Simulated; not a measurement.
# Be2Ga2, a composed functional: a self-consistent calculation at fixed positions

Program: an electronic-structure code (development build), plane waves with its own PAW datasets. The cell is a known structure type with other elements put in, at an estimated volume. It was generated, and needn't be a real material.

## Input

Lengths are in Å, energies in eV and positions fractional. Keys for the starting density, mixing and convergence are left out.

```yaml
crystal:
  lattice:
    - [3.254107, 0.0, 0.0]
    - [-1.627054, 2.818141, 0.0]
    - [0.0, 0.0, 5.284405]
  atoms:
    - { symbol: Be, position: [0.33333, 0.66667, 0.0] }
    - { symbol: Be, position: [0.66666, 0.33333, 0.5] }
    - { symbol: Ga, position: [0.33333, 0.66667, 0.3775] }
    - { symbol: Ga, position: [0.66666, 0.33333, 0.8775] }
kpoints:
  mp_grid: { grid: [4, 4, 2], shift: [0, 0, 0] }
magnetization:
  spin_polarized: false
scf:
  occupations: { method: fermi_dirac }
hamiltonian:
  pseudopotentials: { kind: paw }
  xc:
    exchange: pbe
    correlation: pbe
    exx: { coeff: 0.129, omega: 0.326 }
basis:
  ecutwfc: 420
```

## Result

The hybrid ran on the mesh above. Its free energy and density were then corrected to a 6×6×4 mesh, by adding the change that a PBE run showed between the two meshes.

- Free energy: -7745.5696 eV per cell, -1936.3924 eV per atom (its zero depends on the PAW datasets)
- Valence electrons: 30
- k-points at the start of the run: 8
- Spin: not polarised

Electrons near each atom are the smooth valence density's integral over a sphere (radii in Å: Be 1.31, Ga 1.40). The spheres may overlap, only waves up to 11 Å⁻¹ are summed, and the values aren't ionic charges.

| Atom | Electrons |
|---|---|
| Be 1 | 2.86 |
| Be 2 | 2.86 |
| Ga 3 | 12.63 |
| Ga 4 | 12.63 |

Long-wave Fourier components of the smooth valence density, as its integral over the cell times exp(-iG·r), in electrons:

| h k l | d, Å | Re | Im |
|---|---|---|---|
| 1 0 0 | 2.818 | -9.25 | 0.00 |
| 1 -1 0 | 2.818 | -9.25 | 0.00 |
| 0 1 0 | 2.818 | -9.25 | 0.00 |
| 0 0 2 | 2.642 | 1.37 | 16.8 |
| 1 0 1 | 2.487 | -9.75 | 9.49 |
| 1 0 -1 | 2.487 | 9.75 | 9.49 |
| 1 -1 1 | 2.487 | 9.75 | -9.49 |
| 1 -1 -1 | 2.487 | -9.75 | -9.49 |
| 0 1 1 | 2.487 | 9.75 | -9.49 |
| 0 1 -1 | 2.487 | -9.75 | -9.49 |
| 1 0 2 | 1.927 | -0.23 | -6.71 |
| 1 0 -2 | 1.927 | -0.23 | 6.71 |
| 1 -1 2 | 1.927 | -0.23 | -6.71 |
| 1 -1 -2 | 1.927 | -0.23 | 6.71 |

This state isn't known to be the ground state.
